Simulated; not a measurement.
# Hg6Si2O7, r2SCAN: a self-consistent calculation at fixed positions

Program: an electronic-structure code (development build), plane waves with its own PAW datasets. The cell is strained, with displaced atoms. It was generated, and needn't be a real material.

## Input

Lengths are in Å, energies in eV and positions fractional. Keys for the starting density, mixing and convergence are left out.

```yaml
crystal:
  lattice:
    - [5.644074, 3.830967, 0.08564]
    - [5.626171, -3.803558, -0.186051]
    - [2.174139, -0.191759, -5.633356]
  atoms:
    - { symbol: Hg, position: [0.111834, 0.11998, 0.950416] }
    - { symbol: Hg, position: [0.888082, 0.884433, 0.051074] }
    - { symbol: Hg, position: [0.359483, 0.870805, 0.425055] }
    - { symbol: Hg, position: [0.126334, 0.643639, 0.57842] }
    - { symbol: Hg, position: [0.641969, 0.132472, 0.57477] }
    - { symbol: Hg, position: [0.874046, 0.362367, 0.412936] }
    - { symbol: Si, position: [0.655891, 0.651462, 0.892512] }
    - { symbol: Si, position: [0.353802, 0.347977, 0.09994] }
    - { symbol: O, position: [0.30363, 0.301264, 0.890229] }
    - { symbol: O, position: [0.700863, 0.698381, 0.115001] }
    - { symbol: O, position: [0.48179, 0.149515, 0.270804] }
    - { symbol: O, position: [0.857566, 0.518131, 0.726004] }
    - { symbol: O, position: [0.521653, 0.857075, 0.72034] }
    - { symbol: O, position: [0.14564, 0.480119, 0.27386] }
    - { symbol: O, position: [0.498043, 0.499201, 0.002132] }
kpoints:
  mp_grid: { grid: [3, 3, 3], shift: [0.5, 0.5, 0.5] }
magnetization:
  spin_polarized: false
scf:
  occupations: { method: fermi_dirac }
  lower_state_search: "off"
hamiltonian:
  pseudopotentials: { kind: paw }
  xc: r2scan
basis:
  ecutwfc: 500
```

## Result

- Free energy: -88226.1314 eV per cell, -5881.7421 eV per atom (its zero depends on the PAW datasets)
- Energy extrapolated to zero smearing: -88226.1314 eV per cell
- Valence electrons: 170
- k-points at the start of the run: 14
- Spin: not polarised

Electrons near each atom are the smooth valence density's integral over a sphere (radii in Å: Hg 1.40, Si 1.40, O 0.95). The spheres may overlap, only waves up to 11 Å⁻¹ are summed, and the values aren't ionic charges.

| Atom | Electrons |
|---|---|
| Hg 1 | 18.79 |
| Hg 2 | 18.80 |
| Hg 3 | 18.71 |
| Hg 4 | 18.70 |
| Hg 5 | 18.72 |
| Hg 6 | 18.71 |
| Si 7 | 7.62 |
| Si 8 | 8.36 |
| O 9 | 5.93 |
| O 10 | 5.88 |
| O 11 | 5.93 |
| O 12 | 5.82 |
| O 13 | 5.90 |
| O 14 | 5.80 |
| O 15 | 6.08 |

Long-wave Fourier components of the smooth valence density, as the integral over the cell of the density times exp(-iG·r), in electrons:

| h k l | d, Å | Re | Im |
|---|---|---|---|
| 1 0 0 | 6.253 | 12.6 | 0.19 |
| 0 1 0 | 6.075 | 10.8 | -0.46 |
| 0 0 1 | 5.603 | -13.0 | -1.17 |
| 1 1 0 | 5.237 | -7.38 | 0.36 |
| 0 1 1 | 4.819 | 11.3 | -0.61 |
| 1 1 1 | 4.814 | -10.2 | 0.17 |
| 1 0 1 | 4.557 | 13.7 | -0.37 |
| 1 0 -1 | 3.872 | 10.3 | 0.37 |
| 1 -1 0 | 3.810 | -21.4 | -0.46 |
| 0 1 -1 | 3.656 | 10.2 | -1.65 |
| 1 2 1 | 3.291 | -6.11 | 0.22 |
| 1 1 -1 | 3.271 | 3.69 | 0.04 |
| 1 -1 -1 | 3.260 | 87.4 | 0.35 |
| 2 1 1 | 3.255 | -5.25 | -0.81 |

This state isn't known to be the ground state.
